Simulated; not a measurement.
# ZrTe, PBE with spin-orbit coupling: a self-consistent calculation at fixed positions

Program: an electronic-structure code (development build), plane waves with its own PAW datasets. The cell is a known structure type with other elements put in, then strained and with its atoms displaced. It was generated, and needn't be a real material.

## Input

Lengths are in Å, energies in eV and positions fractional. Keys for the starting density, mixing and convergence are left out.

```yaml
crystal:
  lattice:
    - [0.019558, 2.905634, 2.896078]
    - [2.897105, 0.064556, 2.85108]
    - [2.907338, 2.870869, 0.054323]
  atoms:
    - { symbol: Zr, position: [0.965384, 0.985925, 0.957189] }
    - { symbol: Te, position: [0.546769, 0.592688, 0.525658] }
kpoints:
  mp_grid: { grid: [5, 6, 6], shift: [0.0, 0.5, 0.5] }
magnetization:
  noncollinear: true
  spin_orbit: true
scf:
  occupations: { method: fermi_dirac, width: 0.0289 }
hamiltonian:
  pseudopotentials: { kind: paw_fr }
  xc: pbe
basis:
  ecutwfc: 420
```

## Result

- Free energy: -11165.4866 eV per cell, -5582.7433 eV per atom (its zero depends on the PAW datasets)
- Energy extrapolated to zero smearing: -11165.4835 eV per cell
- Valence electrons: 28
- k-points at the start of the run: 90
- Spin: spinor wavefunctions, with every site's spin moment under 0.01 μB

Electrons near each atom are the smooth valence density's integral over a sphere (radii in Å: Zr 1.40, Te 1.40). The spheres may overlap, only waves up to 11 Å⁻¹ are summed, and the values aren't ionic charges.

| Atom | Electrons |
|---|---|
| Zr 1 | 10.59 |
| Te 2 | 14.70 |

Long-wave Fourier components of the smooth valence density, as the integral over the cell of the density times exp(-iG·r), in electrons:

| h k l | d, Å | Re | Im |
|---|---|---|---|
| 1 1 1 | 3.361 | 0.43 | 12.7 |
| 1 0 0 | 3.331 | -3.31 | 4.46 |
| 0 0 1 | 3.276 | -3.69 | 3.41 |
| 0 1 0 | 3.261 | -1.90 | 6.19 |
| 0 1 1 | 2.892 | 12.0 | -4.12 |
| 1 0 1 | 2.855 | 13.0 | -1.28 |
| 1 1 0 | 2.845 | 11.0 | -5.15 |
| 2 1 1 | 2.051 | 3.85 | -3.64 |
| 1 1 2 | 2.042 | 4.48 | -3.25 |
| 1 2 1 | 2.031 | 2.31 | -4.08 |
| 1 0 -1 | 2.025 | 9.14 | -0.97 |
| 1 -1 0 | 2.021 | 8.98 | 2.13 |
| 0 1 -1 | 1.981 | 8.37 | -2.95 |
| 1 2 2 | 1.752 | 2.55 | 6.79 |

This state isn't known to be the ground state.
